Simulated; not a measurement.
# TeCsF3, r2SCAN with spin-orbit coupling: a self-consistent calculation at fixed positions

Program: an electronic-structure code (development build), plane waves with its own PAW datasets. The cell is a known structure type with other elements put in, at an estimated volume. It was generated, and needn't be a real material.

## Input

Lengths are in Å, energies in eV and positions fractional. Keys for the starting density, mixing and convergence are left out.

```yaml
crystal:
  lattice:
    - [4.646277, 0.0, 0.0]
    - [0.0, 4.646277, 0.0]
    - [0.0, 0.0, 4.646277]
  atoms:
    - { symbol: Te, position: [0.0, 0.0, 0.0] }
    - { symbol: Cs, position: [0.5, 0.5, 0.5] }
    - { symbol: F, position: [0.0, 0.5, 0.5] }
    - { symbol: F, position: [0.5, 0.0, 0.5] }
    - { symbol: F, position: [0.5, 0.5, 0.0] }
kpoints:
  mp_grid: { grid: [4, 4, 4], shift: [0.0, 0.0, 0.0] }
magnetization:
  noncollinear: true
  spin_orbit: true
scf:
  occupations: { method: fermi_dirac }
hamiltonian:
  pseudopotentials: { kind: paw_fr }
  xc: r2scan
basis:
  ecutwfc: 500
```

## Result

- Free energy: -15079.8560 eV per cell, -3015.9712 eV per atom (its zero depends on the PAW datasets)
- Energy extrapolated to zero smearing: -15079.7475 eV per cell
- Valence electrons: 46
- k-points at the start of the run: 10
- Spin: spinor wavefunctions, with every site's spin moment under 0.01 μB

Electrons near each atom are the smooth valence density's integral over a sphere (radii in Å: Te 1.40, Cs 1.40, F 0.96). The spheres may overlap, only waves up to 11 Å⁻¹ are summed, and the values aren't ionic charges.

| Atom | Electrons |
|---|---|
| Te 1 | 13.67 |
| Cs 2 | 6.83 |
| F 3 | 6.66 |
| F 4 | 6.66 |
| F 5 | 6.66 |

Long-wave Fourier components of the smooth valence density, as its integral over the cell times exp(-iG·r), in electrons:

| h k l | d, Å | Re | Im |
|---|---|---|---|
| 0 0 1 | 4.646 | 0.37 | 0.00 |
| 0 1 0 | 4.646 | 0.37 | 0.00 |
| 1 0 0 | 4.646 | 0.37 | 0.00 |
| 0 1 1 | 3.285 | 7.74 | 0.00 |
| 0 1 -1 | 3.285 | 7.74 | 0.00 |
| 1 0 1 | 3.285 | 7.74 | 0.00 |
| 1 0 -1 | 3.285 | 7.74 | 0.00 |
| 1 1 0 | 3.285 | 7.74 | 0.00 |
| 1 -1 0 | 3.285 | 7.74 | 0.00 |
| 1 1 1 | 2.683 | 21.5 | 0.00 |
| 1 1 -1 | 2.683 | 21.5 | 0.00 |
| 1 -1 1 | 2.683 | 21.5 | 0.00 |
| 1 -1 -1 | 2.683 | 21.5 | 0.00 |
| 0 0 2 | 2.323 | 22.5 | 0.00 |

A later search on this cell and these settings reached a state 147 meV per atom lower, so the state above isn't the ground state.
